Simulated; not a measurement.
# Cs6Se4O16H2, PBE: a self-consistent calculation at fixed positions

Program: an electronic-structure code (development build), plane waves with its own PAW datasets. The cell is strained, with displaced atoms. It was generated, and needn't be a real material.

## Input

Lengths are in Å, energies in eV and positions fractional. Keys for the starting density, mixing and convergence are left out.

```yaml
crystal:
  lattice:
    - [2.215772, 3.198883, 7.795719]
    - [5.44606, -3.194507, -0.008413]
    - [3.238949, 6.399409, -7.805483]
  atoms:
    - { symbol: Cs, position: [0.004404, 0.005024, 0.011341] }
    - { symbol: Cs, position: [0.489007, 0.501654, 0.488711] }
    - { symbol: Cs, position: [0.425798, 0.977766, 0.789103] }
    - { symbol: Cs, position: [0.895847, 0.497801, 0.304944] }
    - { symbol: Cs, position: [0.099347, 0.497292, 0.683469] }
    - { symbol: Cs, position: [0.596109, 0.002693, 0.206325] }
    - { symbol: Se, position: [0.329014, 0.522739, 0.10499] }
    - { symbol: Se, position: [0.826543, 0.017281, 0.603139] }
    - { symbol: Se, position: [0.159721, 0.973176, 0.402687] }
    - { symbol: Se, position: [0.663897, 0.46278, 0.916497] }
    - { symbol: O, position: [0.201998, 0.790059, 0.508082] }
    - { symbol: O, position: [0.690776, 0.305372, 0.988625] }
    - { symbol: O, position: [0.006389, 0.005523, 0.715145] }
    - { symbol: O, position: [0.482832, 0.527779, 0.197099] }
    - { symbol: O, position: [0.310088, 0.705518, 0.990143] }
    - { symbol: O, position: [0.792317, 0.22592, 0.494235] }
    - { symbol: O, position: [0.470844, 0.474699, 0.799458] }
    - { symbol: O, position: [0.976351, 0.98072, 0.289381] }
    - { symbol: O, position: [0.182815, 0.578889, 0.190252] }
    - { symbol: O, position: [0.703685, 0.076808, 0.676193] }
    - { symbol: O, position: [0.298411, 0.919267, 0.311884] }
    - { symbol: O, position: [0.791363, 0.44301, 0.811163] }
    - { symbol: O, position: [0.276376, 0.312195, 0.013864] }
    - { symbol: O, position: [0.762638, 0.806634, 0.504683] }
    - { symbol: O, position: [0.231893, 0.217906, 0.491134] }
    - { symbol: O, position: [0.750236, 0.665097, 0.997404] }
    - { symbol: H, position: [0.258563, 0.739463, 0.253972] }
    - { symbol: H, position: [0.737714, 0.265687, 0.741171] }
kpoints:
  mp_grid: { grid: [3, 3, 2], shift: [0.0, 0.0, 0.0] }
magnetization:
  spin_polarized: false
scf:
  occupations: { method: fermi_dirac, width: 0.0176 }
  lower_state_search: "off"
hamiltonian:
  pseudopotentials: { kind: paw }
  xc: pbe
basis:
  ecutwfc: 420
```

## Result

- Free energy: -64993.7344 eV per cell, -2321.2048 eV per atom (its zero depends on the PAW datasets)
- Energy extrapolated to zero smearing: -64993.7344 eV per cell
- Valence electrons: 216
- k-points at the start of the run: 10
- Spin: not polarised

Electrons near each atom are the smooth valence density's integral over a sphere (radii in Å: Cs 1.40, Se 1.40, O 0.95, H 0.66). The spheres may overlap, only waves up to 11 Å⁻¹ are summed, and the values aren't ionic charges.

| Atom | Electrons |
|---|---|
| Cs 1 | 6.70 |
| Cs 2 | 6.71 |
| Cs 3 | 6.69 |
| Cs 4 | 6.69 |
| Cs 5 | 6.69 |
| Cs 6 | 6.68 |
| Se 7 | 19.60 |
| Se 8 | 18.66 |
| Se 9 | 17.73 |
| Se 10 | 20.30 |
| O 11 | 5.85 |
| O 12 | 7.09 |
| O 13 | 5.83 |
| O 14 | 6.50 |
| O 15 | 5.74 |
| O 16 | 5.69 |
| O 17 | 5.72 |
| O 18 | 5.79 |
| O 19 | 5.69 |
| O 20 | 5.96 |
| O 21 | 5.70 |
| O 22 | 5.67 |
| O 23 | 5.84 |
| O 24 | 5.77 |
| O 25 | 5.60 |
| O 26 | 5.90 |
| H 27 | 0.75 |
| H 28 | 0.64 |

Long-wave Fourier components of the smooth valence density, as its integral over the cell times exp(-iG·r), in electrons:

| h k l | d, Å | Re | Im |
|---|---|---|---|
| 0 0 1 | 9.887 | -0.84 | -2.22 |
| 1 0 0 | 8.129 | -1.05 | 0.02 |
| 1 0 -1 | 7.800 | 5.10 | 1.57 |
| 0 1 0 | 6.307 | -3.48 | 0.90 |
| 1 0 1 | 5.401 | -63.0 | -1.16 |
| 0 1 -1 | 5.395 | -67.1 | -2.87 |
| 0 1 1 | 5.243 | -35.5 | 0.39 |
| 1 0 -2 | 5.116 | 0.55 | 3.71 |
| 1 1 0 | 5.030 | 54.5 | 4.60 |
| 1 1 -1 | 5.011 | 3.92 | -1.53 |
| 0 0 2 | 4.944 | 19.9 | -2.03 |
| 1 -1 0 | 4.938 | 18.2 | 1.07 |
| 1 -1 -1 | 4.804 | 1.39 | -2.01 |
| 2 0 -1 | 4.347 | 1.69 | 1.86 |

This state isn't known to be the ground state.
